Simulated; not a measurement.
# BeNiO6Sr2, a composed functional: a self-consistent calculation at fixed positions

Program: an electronic-structure code (development build), plane waves with its own PAW datasets. The cell is a known structure type with other elements put in, at an estimated volume. It was generated, and needn't be a real material.

## Input

Lengths are in Å, energies in eV and positions fractional. Keys for the starting density, mixing and convergence are left out.

```yaml
crystal:
  lattice:
    - [0.0, 5.525778, 0.0]
    - [5.525778, 0.0, 0.0]
    - [2.762889, 2.762889, -3.945084]
  atoms:
    - { symbol: Be, position: [0.5, 0.5, 0.0] }
    - { symbol: Ni, position: [0.0, 0.0, 0.0] }
    - { symbol: O, position: [0.2277, 0.2861, 0.0] }
    - { symbol: O, position: [0.2861, 0.7723, 0.0] }
    - { symbol: O, position: [0.7723, 0.7139, 0.0] }
    - { symbol: O, position: [0.7139, 0.2277, 0.0] }
    - { symbol: O, position: [0.2571, 0.2571, 0.4858] }
    - { symbol: O, position: [0.7429, 0.7429, 0.5142] }
    - { symbol: Sr, position: [0.75, 0.25, 0.5] }
    - { symbol: Sr, position: [0.25, 0.75, 0.5] }
kpoints:
  mp_grid: { grid: [4, 4, 5], shift: [0.0, 0.0, 0.0] }
magnetization:
  spin_polarized: false
scf:
  occupations: { method: tetrahedron }
  lower_state_search: "off"
hamiltonian:
  pseudopotentials: { kind: paw }
  xc: { exchange: pbe, correlation: lyp }
basis:
  ecutwfc: 420
```

## Result

- Free energy: -16430.6387 eV per cell, -1643.0639 eV per atom (its zero depends on the PAW datasets)
- Valence electrons: 76
- k-points at the start of the run: 42
- Spin: not polarised

Electrons near each atom are the smooth valence density's integral over a sphere (radii in Å: Be 1.31, Ni 1.38, O 0.95, Sr 1.40). The spheres may overlap, only waves up to 11 Å⁻¹ are summed, and the values aren't ionic charges.

| Atom | Electrons |
|---|---|
| Be 1 | 2.37 |
| Ni 2 | 17.86 |
| O 3 | 5.54 |
| O 4 | 5.54 |
| O 5 | 5.54 |
| O 6 | 5.54 |
| O 7 | 5.53 |
| O 8 | 5.53 |
| Sr 9 | 8.04 |
| Sr 10 | 8.04 |

Long-wave Fourier components of the smooth valence density, as its integral over the cell times exp(-iG·r), in electrons:

| h k l | d, Å | Re | Im |
|---|---|---|---|
| 0 1 0 | 4.526 | 13.1 | 0.00 |
| 0 1 1 | 4.526 | 13.1 | 0.00 |
| 1 0 0 | 4.526 | 13.1 | 0.00 |
| 1 0 1 | 4.526 | 13.1 | 0.00 |
| 0 0 1 | 3.945 | 13.7 | 0.00 |
| 1 1 1 | 3.907 | 13.0 | 0.00 |
| 1 -1 0 | 3.907 | 13.0 | 0.00 |
| 1 1 0 | 2.776 | 12.6 | 0.00 |
| 1 1 2 | 2.776 | 12.6 | 0.00 |
| 1 -1 1 | 2.776 | 12.6 | 0.00 |
| 1 -1 -1 | 2.776 | 12.6 | 0.00 |
| 0 2 1 | 2.763 | 14.3 | 0.00 |
| 2 0 1 | 2.763 | 14.3 | 0.00 |
| 0 1 2 | 2.375 | 12.0 | 0.00 |

This state isn't known to be the ground state.
